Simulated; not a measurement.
# Zn2Pb2Ca, PBE with spin-orbit coupling: a self-consistent calculation at fixed positions

Program: an electronic-structure code (development build), plane waves with its own PAW datasets. The cell is a known structure type with other elements put in, at an estimated volume, with no exact symmetry. It was generated, and needn't be a real material.

## Input

Lengths are in Å, energies in eV and positions fractional. Keys for the starting density, mixing and convergence are left out.

```yaml
crystal:
  lattice:
    - [2.24541497, 3.8688065, 0.03587465]
    - [-2.26091669, 3.87775689, 0.03189458]
    - [0.00673857, 0.06623828, 7.59713125]
  atoms:
    - { symbol: Zn, position: [0.3523, 0.321004, 0.635362] }
    - { symbol: Zn, position: [0.71601, 0.660302, 0.364784] }
    - { symbol: Pb, position: [0.35165, 0.354011, 0.255692] }
    - { symbol: Pb, position: [0.663344, 0.658036, 0.742141] }
    - { symbol: Ca, position: [0.985563, 0.986368, 0.999493] }
kpoints:
  mp_grid: { grid: [5, 5, 3], shift: [0.5, 0.5, 0.0] }
magnetization:
  noncollinear: true
  spin_orbit: true
scf:
  occupations: { method: fermi_dirac }
hamiltonian:
  pseudopotentials: { kind: paw_fr }
  xc: pbe
basis:
  ecutwfc: 420
```

## Result

- Free energy: -32345.4607 eV per cell, -6469.0921 eV per atom (its zero depends on the PAW datasets)
- Energy extrapolated to zero smearing: -32345.4139 eV per cell
- Valence electrons: 62
- k-points at the start of the run: 38
- Spin: spinor wavefunctions, with every site's spin moment under 0.01 μB

Electrons near each atom are the smooth valence density's integral over a sphere (radii in Å: Zn 1.40, Pb 1.40, Ca 1.40). The spheres may overlap, only waves up to 11 Å⁻¹ are summed, and the values aren't ionic charges.

| Atom | Electrons |
|---|---|
| Zn 1 | 11.17 |
| Zn 2 | 11.18 |
| Pb 3 | 12.24 |
| Pb 4 | 12.23 |
| Ca 5 | 8.42 |

Long-wave Fourier components of the smooth valence density, as its integral over the cell times exp(-iG·r), in electrons:

| h k l | d, Å | Re | Im |
|---|---|---|---|
| 0 0 1 | 7.596 | -7.06 | 0.03 |
| 0 1 0 | 3.902 | -13.4 | 0.45 |
| 1 0 0 | 3.888 | -11.6 | 2.80 |
| 1 1 0 | 3.873 | -11.2 | 3.52 |
| 0 0 2 | 3.798 | -14.3 | -0.21 |
| 0 1 1 | 3.481 | 10.2 | 2.01 |
| 1 0 1 | 3.476 | 9.20 | -2.55 |
| 1 1 1 | 3.475 | 18.6 | 0.45 |
| 0 1 -1 | 3.461 | 14.4 | -0.50 |
| 1 0 -1 | 3.447 | 13.4 | 1.35 |
| 1 1 -1 | 3.426 | 8.14 | -0.26 |
| 1 1 2 | 2.736 | 22.6 | -1.55 |
| 0 1 2 | 2.732 | 1.01 | -0.48 |
| 1 0 2 | 2.731 | 0.36 | 3.11 |

This state isn't known to be the ground state.
